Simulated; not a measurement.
# Rh3BTm, PBE: a self-consistent calculation at fixed positions

Program: an electronic-structure code (development build), plane waves with its own PAW datasets. The cell matches entry 1511316 of the Crystallography Open Database, at 0.988 times its volume per atom.

## Input

Lengths are in Å, energies in eV and positions fractional. Keys for the starting density, mixing and convergence are left out.

```yaml
crystal:
  lattice:
    - [4.11222, 0.0, 0.0]
    - [0.0, 4.11222, 0.0]
    - [0.0, 0.0, 4.11222]
  atoms:
    - { symbol: Rh, position: [0.0, 0.5, 0.5] }
    - { symbol: Rh, position: [0.5, 0.0, 0.5] }
    - { symbol: Rh, position: [0.5, 0.5, 0.0] }
    - { symbol: B, position: [0.5, 0.5, 0.5] }
    - { symbol: Tm, position: [0.0, 0.0, 0.0] }
kpoints:
  mp_grid: { grid: [5, 5, 5], shift: [0.0, 0.0, 0.0] }
magnetization:
  spin_polarized: false
scf:
  occupations: { method: fermi_dirac }
  lower_state_search: "off"
hamiltonian:
  pseudopotentials: { kind: paw }
  xc: pbe
basis:
  ecutwfc: 420
```

## Result

- Free energy: -32278.8453 eV per cell, -6455.7691 eV per atom (its zero depends on the PAW datasets)
- Energy extrapolated to zero smearing: -32278.5626 eV per cell
- Valence electrons: 77
- k-points at the start of the run: 10
- Spin: not polarised

Electrons near each atom are the smooth valence density's integral over a sphere (radii in Å: Rh 1.40, B 1.15, Tm 1.40). The spheres may overlap, only waves up to 11 Å⁻¹ are summed, and the values aren't ionic charges.

| Atom | Electrons |
|---|---|
| Rh 1 | 16.56 |
| Rh 2 | 16.56 |
| Rh 3 | 16.56 |
| B 4 | 3.64 |
| Tm 5 | 21.04 |

Long-wave Fourier components of the smooth valence density, as its integral over the cell times exp(-iG·r), in electrons:

| h k l | d, Å | Re | Im |
|---|---|---|---|
| 0 0 1 | 4.112 | 3.24 | 0.00 |
| 0 1 0 | 4.112 | 3.24 | 0.00 |
| 1 0 0 | 4.112 | 3.24 | 0.00 |
| 0 1 1 | 2.908 | 6.30 | 0.00 |
| 0 1 -1 | 2.908 | 6.30 | 0.00 |
| 1 0 1 | 2.908 | 6.30 | 0.00 |
| 1 0 -1 | 2.908 | 6.30 | 0.00 |
| 1 1 0 | 2.908 | 6.30 | 0.00 |
| 1 -1 0 | 2.908 | 6.30 | 0.00 |
| 1 1 1 | 2.374 | 37.8 | 0.00 |
| 1 1 -1 | 2.374 | 37.8 | 0.00 |
| 1 -1 1 | 2.374 | 37.8 | 0.00 |
| 1 -1 -1 | 2.374 | 37.8 | 0.00 |
| 0 0 2 | 2.056 | 33.2 | 0.00 |

This state isn't known to be the ground state.
